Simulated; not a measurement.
# Br6Al2, PBE: a self-consistent calculation at fixed positions

Program: an electronic-structure code (development build), plane waves with its own PAW datasets. The cell is a known structure type with other elements put in, at an estimated volume. It was generated, and needn't be a real material.

## Input

Lengths are in Å, energies in eV and positions fractional. Keys for the starting density, mixing and convergence are left out.

```yaml
crystal:
  lattice:
    - [3.13397, 5.423241, 0.0]
    - [3.13397, -5.423241, 0.0]
    - [2.040557, 0.0, -6.188187]
  atoms:
    - { symbol: Br, position: [0.42689, 0.06951, 0.2248] }
    - { symbol: Br, position: [0.93049, 0.57311, 0.7752] }
    - { symbol: Br, position: [0.57311, 0.93049, 0.7752] }
    - { symbol: Br, position: [0.06951, 0.42689, 0.2248] }
    - { symbol: Br, position: [0.2147, 0.2147, 0.7737] }
    - { symbol: Br, position: [0.7853, 0.7853, 0.2263] }
    - { symbol: Al, position: [0.1662, 0.8338, 0.0] }
    - { symbol: Al, position: [0.8338, 0.1662, 0.0] }
kpoints:
  mp_grid: { grid: [4, 4, 3], shift: [0.0, 0.0, 0.0] }
magnetization:
  spin_polarized: false
scf:
  occupations: { method: gaussian, width: 0.0776 }
  lower_state_search: "off"
hamiltonian:
  pseudopotentials: { kind: paw }
  xc: pbe
basis:
  ecutwfc: 420
```

## Result

- Free energy: -17782.5173 eV per cell, -2222.8147 eV per atom (its zero depends on the PAW datasets)
- Energy extrapolated to zero smearing: -17782.5173 eV per cell
- Valence electrons: 48
- k-points at the start of the run: 17
- Spin: not polarised

Electrons near each atom are the smooth valence density's integral over a sphere (radii in Å: Br 1.40, Al 1.40). The spheres may overlap, only waves up to 11 Å⁻¹ are summed, and the values aren't ionic charges.

| Atom | Electrons |
|---|---|
| Br 1 | 6.18 |
| Br 2 | 6.18 |
| Br 3 | 6.18 |
| Br 4 | 6.18 |
| Br 5 | 6.18 |
| Br 6 | 6.18 |
| Al 7 | 2.35 |
| Al 8 | 2.35 |

Long-wave Fourier components of the smooth valence density, as the integral over the cell of the density times exp(-iG·r), in electrons:

| h k l | d, Å | Re | Im |
|---|---|---|---|
| 0 0 1 | 6.188 | 9.14 | 0.00 |
| 1 -1 0 | 5.423 | -4.28 | 0.00 |
| 0 1 0 | 5.218 | 3.96 | 0.00 |
| 1 0 0 | 5.218 | 3.96 | 0.00 |
| 0 1 1 | 4.671 | 2.72 | 0.00 |
| 1 0 1 | 4.671 | 2.72 | 0.00 |
| 1 -1 1 | 4.079 | -1.44 | 0.00 |
| 1 -1 -1 | 4.079 | -1.44 | 0.00 |
| 0 1 -1 | 3.539 | 0.18 | 0.00 |
| 1 0 -1 | 3.539 | 0.18 | 0.00 |
| 0 0 2 | 3.094 | -16.1 | 0.00 |
| 1 -2 0 | 3.090 | 0.26 | 0.00 |
| 2 -1 0 | 3.090 | 0.26 | 0.00 |
| 1 1 1 | 3.086 | 0.50 | 0.00 |

This state isn't known to be the ground state.
